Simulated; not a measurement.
# Au3Sc, a composed functional: a self-consistent calculation at fixed positions

Program: an electronic-structure code (development build), plane waves with its own PAW datasets. The cell is a known structure type with other elements put in, at an estimated volume. It was generated, and needn't be a real material.

## Input

Lengths are in Å, energies in eV and positions fractional. Keys for the starting density, mixing and convergence are left out.

```yaml
crystal:
  lattice:
    - [4.116133, 0.0, 0.0]
    - [0.0, 4.116133, 0.0]
    - [0.0, 0.0, 4.116133]
  atoms:
    - { symbol: Au, position: [0.0, 0.5, 0.5] }
    - { symbol: Au, position: [0.5, 0.0, 0.5] }
    - { symbol: Au, position: [0.5, 0.5, 0.0] }
    - { symbol: Sc, position: [0.0, 0.0, 0.0] }
kpoints:
  mp_grid: { grid: [3, 3, 3], shift: [0, 0, 0] }
magnetization:
  spin_polarized: false
scf:
  occupations: { method: fermi_dirac }
hamiltonian:
  pseudopotentials: { kind: paw }
  xc:
    exchange: hjs_pbesol
    correlation: pbesol
    exx: { coeff: 0.317, omega: 0.181 }
basis:
  ecutwfc: 420
```

## Result

The hybrid ran on the mesh above. Its free energy and density were then corrected to a 5×5×5 mesh, by adding the change that a PBEsol run showed between the two meshes.

- Free energy: -41294.2594 eV per cell, -10323.5648 eV per atom (its zero depends on the PAW datasets)
- Valence electrons: 68
- k-points at the start of the run: 4
- Spin: not polarised

Electrons near each atom are the smooth valence density's integral over a sphere (radii in Å: Au 1.40, Sc 1.40). The spheres may overlap, only waves up to 11 Å⁻¹ are summed, and the values aren't ionic charges.

| Atom | Electrons |
|---|---|
| Au 1 | 17.98 |
| Au 2 | 17.98 |
| Au 3 | 17.98 |
| Sc 4 | 9.44 |

Long-wave Fourier components of the smooth valence density, as the integral over the cell of the density times exp(-iG·r), in electrons:

| h k l | d, Å | Re | Im |
|---|---|---|---|
| 0 0 1 | 4.116 | -6.80 | 0.00 |
| 0 1 0 | 4.116 | -6.80 | 0.00 |
| 1 0 0 | 4.116 | -6.80 | 0.00 |
| 0 1 1 | 2.910 | -5.40 | 0.00 |
| 0 1 -1 | 2.910 | -5.40 | 0.00 |
| 1 0 1 | 2.910 | -5.40 | 0.00 |
| 1 0 -1 | 2.910 | -5.40 | 0.00 |
| 1 1 0 | 2.910 | -5.40 | 0.00 |
| 1 -1 0 | 2.910 | -5.40 | 0.00 |
| 1 1 1 | 2.377 | 32.2 | 0.00 |
| 1 1 -1 | 2.377 | 32.2 | 0.00 |
| 1 -1 1 | 2.377 | 32.2 | 0.00 |
| 1 -1 -1 | 2.377 | 32.2 | 0.00 |
| 0 0 2 | 2.058 | 26.3 | 0.00 |

This state isn't known to be the ground state.
